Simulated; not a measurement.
# Ca2O6NaOs, r2SCAN0: a self-consistent calculation at fixed positions

Program: an electronic-structure code (development build), plane waves with its own PAW datasets. The cell is a known structure type with other elements put in, then strained and with its atoms displaced. It was generated, and needn't be a real material.

## Input

Lengths are in Å, energies in eV and positions fractional. Keys for the starting density, mixing and convergence are left out.

```yaml
crystal:
  lattice:
    - [0.018006, 4.02326, 4.037148]
    - [4.032578, -0.011881, 4.067035]
    - [4.007479, 4.028048, 0.013218]
  atoms:
    - { symbol: Ca, position: [0.27976, 0.239977, 0.231236] }
    - { symbol: Ca, position: [0.746365, 0.738238, 0.76736] }
    - { symbol: O, position: [0.765956, 0.213216, 0.248038] }
    - { symbol: O, position: [0.213266, 0.788158, 0.21753] }
    - { symbol: O, position: [0.227936, 0.761464, 0.768712] }
    - { symbol: O, position: [0.784318, 0.219119, 0.768578] }
    - { symbol: O, position: [0.226617, 0.218058, 0.791338] }
    - { symbol: O, position: [0.787618, 0.737087, 0.235474] }
    - { symbol: Na, position: [0.520038, 0.455598, 0.511209] }
    - { symbol: Os, position: [0.992071, 0.006763, 0.007158] }
kpoints:
  mp_grid: { grid: [2, 2, 2], shift: [0, 0, 0] }
magnetization:
  spin_polarized: false
scf:
  occupations: { method: fermi_dirac }
hamiltonian:
  pseudopotentials: { kind: paw }
  xc: r2scan0
basis:
  ecutwfc: 500
```

## Result

The hybrid ran on the mesh above. Its free energy and density were then corrected to a 4×4×4 mesh, by adding the change that an r2SCAN run showed between the two meshes.

- Free energy: -19935.7544 eV per cell, -1993.5754 eV per atom (its zero depends on the PAW datasets)
- Valence electrons: 81
- k-points at the start of the run: 8
- Spin: not polarised

Electrons near each atom are the smooth valence density's integral over a sphere (radii in Å: Ca 1.40, O 0.95, Na 1.40, Os 1.40). The spheres may overlap, only waves up to 11 Å⁻¹ are summed, and the values aren't ionic charges.

| Atom | Electrons |
|---|---|
| Ca 1 | 8.19 |
| Ca 2 | 8.18 |
| O 3 | 5.84 |
| O 4 | 5.86 |
| O 5 | 5.72 |
| O 6 | 5.82 |
| O 7 | 5.82 |
| O 8 | 5.72 |
| Na 9 | 8.91 |
| Os 10 | 16.84 |

Long-wave Fourier components of the smooth valence density, as its integral over the cell times exp(-iG·r), in electrons:

| h k l | d, Å | Re | Im |
|---|---|---|---|
| 0 1 0 | 4.678 | 9.00 | -2.35 |
| 1 1 1 | 4.660 | 7.80 | -0.82 |
| 0 0 1 | 4.640 | 10.1 | -0.07 |
| 1 0 0 | 4.632 | 8.42 | 1.61 |
| 1 1 0 | 4.045 | 15.6 | 1.30 |
| 1 0 1 | 4.032 | 16.2 | -2.54 |
| 0 1 1 | 4.011 | 15.4 | 0.12 |
| 1 2 1 | 2.864 | 16.7 | -0.08 |
| 0 1 -1 | 2.861 | 17.2 | 2.73 |
| 2 1 1 | 2.850 | 17.5 | -0.58 |
| 1 -1 0 | 2.846 | 16.8 | -4.75 |
| 1 1 2 | 2.841 | 17.0 | -1.83 |
| 1 0 -1 | 2.833 | 16.9 | -1.75 |
| 1 2 0 | 2.447 | 3.13 | -3.12 |

This state isn't known to be the ground state.
